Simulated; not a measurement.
# TiNa3F8, r2SCAN: a self-consistent calculation at fixed positions

Program: an electronic-structure code (development build), plane waves with its own PAW datasets. The cell is a known structure type with other elements put in, at an estimated volume. It was generated, and needn't be a real material.

## Input

Lengths are in Å, energies in eV and positions fractional. Keys for the starting density, mixing and convergence are left out.

```yaml
crystal:
  lattice:
    - [0.0, 5.36045754, 0.0]
    - [5.36045754, 0.0, 0.0]
    - [2.68022827, 2.68022827, -5.35265017]
  atoms:
    - { symbol: Ti, position: [0.0, 0.0, 0.0] }
    - { symbol: Na, position: [0.75, 0.25, 0.5] }
    - { symbol: Na, position: [0.25, 0.75, 0.5] }
    - { symbol: F, position: [0.3489, 0.3489, 0.7748] }
    - { symbol: F, position: [0.3489, 0.8763, 0.7748] }
    - { symbol: F, position: [0.8763, 0.8763, 0.7748] }
    - { symbol: F, position: [0.8763, 0.3489, 0.7748] }
    - { symbol: F, position: [0.6511, 0.1237, 0.2252] }
    - { symbol: F, position: [0.6511, 0.6511, 0.2252] }
    - { symbol: F, position: [0.1237, 0.6511, 0.2252] }
    - { symbol: F, position: [0.1237, 0.1237, 0.2252] }
    - { symbol: Na, position: [0.5, 0.5, 0.0] }
kpoints:
  mp_grid: { grid: [4, 4, 4], shift: [0.0, 0.0, 0.5] }
magnetization:
  spin_polarized: false
scf:
  occupations: { method: fermi_dirac, width: 0.0102 }
  lower_state_search: "off"
hamiltonian:
  pseudopotentials: { kind: paw }
  xc: r2scan
basis:
  ecutwfc: 500
```

## Result

- Free energy: -13458.9980 eV per cell, -1121.5832 eV per atom (its zero depends on the PAW datasets)
- Energy extrapolated to zero smearing: -13458.9958 eV per cell
- Valence electrons: 95
- k-points at the start of the run: 11
- Spin: not polarised

Electrons near each atom are the smooth valence density's integral over a sphere (radii in Å: Ti 1.40, Na 1.40, F 0.96). The spheres may overlap, only waves up to 11 Å⁻¹ are summed, and the values aren't ionic charges.

| Atom | Electrons |
|---|---|
| Ti 1 | 10.50 |
| Na 2 | 8.32 |
| Na 3 | 8.32 |
| F 4 | 6.66 |
| F 5 | 6.66 |
| F 6 | 6.66 |
| F 7 | 6.66 |
| F 8 | 6.66 |
| F 9 | 6.66 |
| F 10 | 6.66 |
| F 11 | 6.66 |
| Na 12 | 8.42 |

Long-wave Fourier components of the smooth valence density, as its integral over the cell times exp(-iG·r), in electrons:

| h k l | d, Å | Re | Im |
|---|---|---|---|
| 0 0 1 | 5.353 | 9.79 | 0.00 |
| 0 1 0 | 4.793 | 4.72 | 0.00 |
| 0 1 1 | 4.793 | 4.72 | 0.00 |
| 1 0 0 | 4.793 | 4.72 | 0.00 |
| 1 0 1 | 4.793 | 4.72 | 0.00 |
| 1 1 1 | 3.790 | 1.13 | 0.00 |
| 1 -1 0 | 3.790 | 1.13 | 0.00 |
| 1 1 2 | 3.093 | 27.4 | 0.00 |
| 1 1 0 | 3.093 | 27.4 | 0.00 |
| 1 -1 1 | 3.093 | 27.4 | 0.00 |
| 1 -1 -1 | 3.093 | 27.4 | 0.00 |
| 0 1 2 | 2.970 | -1.78 | 0.00 |
| 0 1 -1 | 2.970 | -1.78 | 0.00 |
| 1 0 2 | 2.970 | -1.78 | 0.00 |

This state isn't known to be the ground state.
